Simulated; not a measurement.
# Li2Nb2F6, LDA +U: a self-consistent calculation at fixed positions

Program: an electronic-structure code (development build), plane waves with its own PAW datasets. The cell is a known structure type with other elements put in, at an estimated volume. It was generated, and needn't be a real material.

## Input

Lengths are in Å, energies in eV and positions fractional. Keys for the starting density, mixing and convergence are left out.

```yaml
crystal:
  lattice:
    - [2.79865756, 4.84741653, 0.0]
    - [-2.79865756, 4.84741653, 0.0]
    - [0.0, -3.23160731, 4.92734612]
  atoms:
    - { symbol: Li, position: [0.2875, 0.2875, 0.8625] }
    - { symbol: Li, position: [0.7875, 0.7875, 0.3625] }
    - { symbol: Nb, position: [0.0128, 0.0128, 0.0384] }
    - { symbol: Nb, position: [0.5128, 0.5128, 0.5384] }
    - { symbol: F, position: [0.1409, 0.3626, 0.2499] }
    - { symbol: F, position: [0.7464, 0.1409, 0.2499] }
    - { symbol: F, position: [0.3626, 0.7464, 0.2499] }
    - { symbol: F, position: [0.2464, 0.8626, 0.7499] }
    - { symbol: F, position: [0.8626, 0.6409, 0.7499] }
    - { symbol: F, position: [0.6409, 0.2464, 0.7499] }
kpoints:
  mp_grid: { grid: [4, 4, 4], shift: [0.0, 0.0, 0.0] }
magnetization:
  spin_polarized: true
scf:
  occupations: { method: fermi_dirac }
hamiltonian:
  pseudopotentials: { kind: paw }
  xc: lda
  hubbard:
    projectors: all-electron-ortho-atomic
    sites: [{ species: Nb, l: d, u_eff: 2.36 }]
    double_counting: amf
basis:
  ecutwfc: 420
```

## Result

- Free energy: -14056.3202 eV per cell, -1405.6320 eV per atom (its zero depends on the PAW datasets)
- Energy extrapolated to zero smearing: -14056.2923 eV per cell
- Valence electrons: 74
- k-points at the start of the run: 13
- Spin: collinear
- Total spin moment of the cell: about 2.0 μB

Electrons near each atom are the smooth valence density's integral over a sphere (radii in Å: Li 1.40, Nb 1.40, F 0.96). The spheres may overlap, only waves up to 11 Å⁻¹ are summed, and the values aren't ionic charges. The spin moments are the program's own, from other spheres that don't overlap.

| Atom | Electrons | Spin moment, μB |
|---|---|---|
| Li 1 | 2.45 | 0.00 |
| Li 2 | 2.45 | 0.00 |
| Nb 3 | 11.66 | 0.43 |
| Nb 4 | 11.66 | 0.43 |
| F 5 | 6.73 | 0.03 |
| F 6 | 6.73 | 0.03 |
| F 7 | 6.73 | 0.03 |
| F 8 | 6.73 | 0.03 |
| F 9 | 6.73 | 0.03 |
| F 10 | 6.73 | 0.03 |

Long-wave Fourier components of the smooth valence density, as its integral over the cell times exp(-iG·r), in electrons:

| h k l | d, Å | Re | Im |
|---|---|---|---|
| 0 1 -1 | 4.053 | 20.4 | 0.47 |
| 1 1 0 | 4.053 | 20.4 | -0.47 |
| 1 0 -1 | 4.053 | 20.4 | 0.47 |
| 0 1 1 | 2.939 | 9.02 | -6.71 |
| 1 0 1 | 2.939 | 9.02 | -6.71 |
| 1 1 -2 | 2.939 | 9.02 | 6.71 |
| 1 2 -1 | 2.799 | 1.95 | 0.00 |
| 2 1 -1 | 2.799 | 1.95 | 0.00 |
| 1 -1 0 | 2.799 | 1.95 | 0.00 |
| 0 0 2 | 2.464 | -19.8 | -1.82 |
| 1 2 0 | 2.433 | 21.6 | 0.04 |
| 1 2 -2 | 2.433 | -21.6 | 0.04 |
| 1 -1 1 | 2.433 | 21.6 | 0.04 |
| 1 -1 -1 | 2.433 | -21.6 | 0.04 |

This state isn't known to be the ground state.
